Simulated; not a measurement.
# Rb2O4H6, a composed functional: a self-consistent calculation at fixed positions

Program: an electronic-structure code (development build), plane waves with its own PAW datasets. The cell is a known structure type with other elements put in, at an estimated volume, with no exact symmetry. It was generated, and needn't be a real material.

## Input

Lengths are in Å, energies in eV and positions fractional. Keys for the starting density, mixing and convergence are left out.

```yaml
crystal:
  lattice:
    - [0.03774518, 4.31925819, -0.04462363]
    - [4.18265631, 0.03774518, -0.04659943]
    - [2.19245193, 2.25726568, -7.46962847]
  atoms:
    - { symbol: Rb, position: [0.897443, 0.139657, 0.740155] }
    - { symbol: Rb, position: [0.142367, 0.848492, 0.239583] }
    - { symbol: O, position: [0.720989, 0.427799, 0.088114] }
    - { symbol: O, position: [0.434602, 0.70737, 0.598182] }
    - { symbol: O, position: [0.282977, 0.529448, 0.905322] }
    - { symbol: O, position: [0.523158, 0.295817, 0.409019] }
    - { symbol: H, position: [0.613452, 0.377246, 0.233113] }
    - { symbol: H, position: [0.414658, 0.647399, 0.743086] }
    - { symbol: H, position: [0.464302, 0.506324, 0.99468] }
    - { symbol: H, position: [0.455466, 0.972863, 0.497651] }
    - { symbol: H, position: [0.006595, 0.521103, 0.003172] }
    - { symbol: H, position: [0.488661, 0.506946, 0.499976] }
kpoints:
  mp_grid: { grid: [5, 5, 3], shift: [0.0, 0.0, 0.0] }
magnetization:
  spin_polarized: false
scf:
  occupations: { method: fermi_dirac }
  lower_state_search: "off"
hamiltonian:
  pseudopotentials: { kind: paw }
  xc:
    exchange: { pbe: { weight: 1.0, kappa: 0.708, mu: 0.1887 } }
    correlation: pbesol
basis:
  ecutwfc: 420
```

## Result

- Free energy: -8872.5643 eV per cell, -739.3804 eV per atom (its zero depends on the PAW datasets)
- Energy extrapolated to zero smearing: -8872.5643 eV per cell
- Valence electrons: 48
- k-points at the start of the run: 38
- Spin: not polarised

Electrons near each atom are the smooth valence density's integral over a sphere (radii in Å: Rb 1.40, O 0.95, H 0.66). The spheres may overlap, only waves up to 11 Å⁻¹ are summed, and the values aren't ionic charges.

| Atom | Electrons |
|---|---|
| Rb 1 | 7.45 |
| Rb 2 | 7.45 |
| O 3 | 5.82 |
| O 4 | 5.89 |
| O 5 | 5.83 |
| O 6 | 5.75 |
| H 7 | 0.92 |
| H 8 | 0.94 |
| H 9 | 0.69 |
| H 10 | 0.79 |
| H 11 | 0.79 |
| H 12 | 0.70 |

Long-wave Fourier components of the smooth valence density, as its integral over the cell times exp(-iG·r), in electrons:

| h k l | d, Å | Re | Im |
|---|---|---|---|
| 0 0 1 | 7.421 | 0.19 | 0.37 |
| 1 0 1 | 4.169 | 8.08 | 1.71 |
| 1 0 0 | 4.123 | -6.36 | -2.61 |
| 0 1 1 | 4.048 | -6.71 | -0.53 |
| 0 1 0 | 4.002 | -8.08 | -0.85 |
| 0 0 2 | 3.711 | -1.08 | -1.48 |
| 1 0 2 | 3.287 | -4.86 | -0.65 |
| 0 1 2 | 3.229 | -4.63 | -2.24 |
| 1 0 -1 | 3.220 | 5.99 | 0.16 |
| 0 1 -1 | 3.160 | -5.89 | -0.52 |
| 1 1 1 | 3.030 | 1.26 | 0.26 |
| 1 -1 0 | 2.978 | -1.93 | 0.41 |
| 1 1 2 | 2.836 | -18.8 | -1.51 |
| 1 1 0 | 2.776 | 17.1 | 0.26 |

This state isn't known to be the ground state.
